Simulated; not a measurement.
# Al8HoCr4, a composed functional: a self-consistent calculation at fixed positions

Program: an electronic-structure code (development build), plane waves with its own PAW datasets. The cell is a known structure type with other elements put in, then strained and with its atoms displaced. It was generated, and needn't be a real material.

## Input

Lengths are in Å, energies in eV and positions fractional. Keys for the starting density, mixing and convergence are left out.

```yaml
crystal:
  lattice:
    - [-0.006574, -0.017781, 5.054123]
    - [4.43075, -4.422392, 2.536835]
    - [4.431563, 4.416631, -2.548301]
  atoms:
    - { symbol: Al, position: [0.003211, 0.351905, 0.34831] }
    - { symbol: Al, position: [0.339597, 0.654409, 0.338143] }
    - { symbol: Al, position: [0.011151, 0.653453, 0.652664] }
    - { symbol: Al, position: [0.681888, 0.343957, 0.651042] }
    - { symbol: Ho, position: [0.021855, 0.002305, 0.026813] }
    - { symbol: Al, position: [0.502963, 0.801124, 0.79334] }
    - { symbol: Al, position: [0.28243, 0.218634, 0.800304] }
    - { symbol: Al, position: [0.494533, 0.216407, 0.21052] }
    - { symbol: Al, position: [0.739172, 0.767187, 0.203799] }
    - { symbol: Cr, position: [0.511417, 0.037006, 0.516381] }
    - { symbol: Cr, position: [0.500364, 0.508794, 0.010147] }
    - { symbol: Cr, position: [0.014508, 0.002816, 0.50199] }
    - { symbol: Cr, position: [0.978072, 0.514447, 0.005894] }
kpoints:
  mp_grid: { grid: [4, 3, 3], shift: [0.5, 0.5, 0.0] }
magnetization:
  spin_polarized: false
scf:
  occupations: { method: gaussian, width: 0.0428 }
  lower_state_search: "off"
hamiltonian:
  pseudopotentials: { kind: paw }
  xc: { exchange: rpbe, correlation: pbe }
basis:
  ecutwfc: 420
```

## Result

- Free energy: -29181.5940 eV per cell, -2244.7380 eV per atom (its zero depends on the PAW datasets)
- Energy extrapolated to zero smearing: -29181.5691 eV per cell
- Valence electrons: 101
- k-points at the start of the run: 18
- Spin: not polarised

Electrons near each atom are the smooth valence density's integral over a sphere (radii in Å: Al 1.40, Ho 1.40, Cr 1.40). The spheres may overlap, only waves up to 11 Å⁻¹ are summed, and the values aren't ionic charges.

| Atom | Electrons |
|---|---|
| Al 1 | 2.33 |
| Al 2 | 2.27 |
| Al 3 | 2.19 |
| Al 4 | 2.29 |
| Ho 5 | 19.03 |
| Al 6 | 2.45 |
| Al 7 | 2.48 |
| Al 8 | 2.48 |
| Al 9 | 2.59 |
| Cr 10 | 13.61 |
| Cr 11 | 13.69 |
| Cr 12 | 13.64 |
| Cr 13 | 13.80 |

Long-wave Fourier components of the smooth valence density, as its integral over the cell times exp(-iG·r), in electrons:

| h k l | d, Å | Re | Im |
|---|---|---|---|
| 0 1 0 | 6.256 | 15.3 | -1.58 |
| 0 0 1 | 6.248 | 16.1 | -3.06 |
| 0 1 1 | 4.431 | -26.6 | 4.42 |
| 0 1 -1 | 4.410 | -27.4 | 4.38 |
| 1 1 -1 | 4.399 | 13.8 | -1.71 |
| 1 0 -1 | 4.395 | 14.2 | 3.03 |
| 1 1 0 | 4.385 | 14.5 | -1.53 |
| 1 0 0 | 4.372 | 14.7 | -0.94 |
| 0 2 0 | 3.128 | 48.1 | -7.98 |
| 1 0 -2 | 3.124 | 12.9 | 1.87 |
| 0 0 2 | 3.124 | 48.4 | -8.83 |
| 1 1 -2 | 3.122 | 13.4 | 2.35 |
| 1 2 -1 | 3.120 | 12.8 | -2.39 |
| 1 2 0 | 3.119 | 14.8 | 2.10 |

This state isn't known to be the ground state.
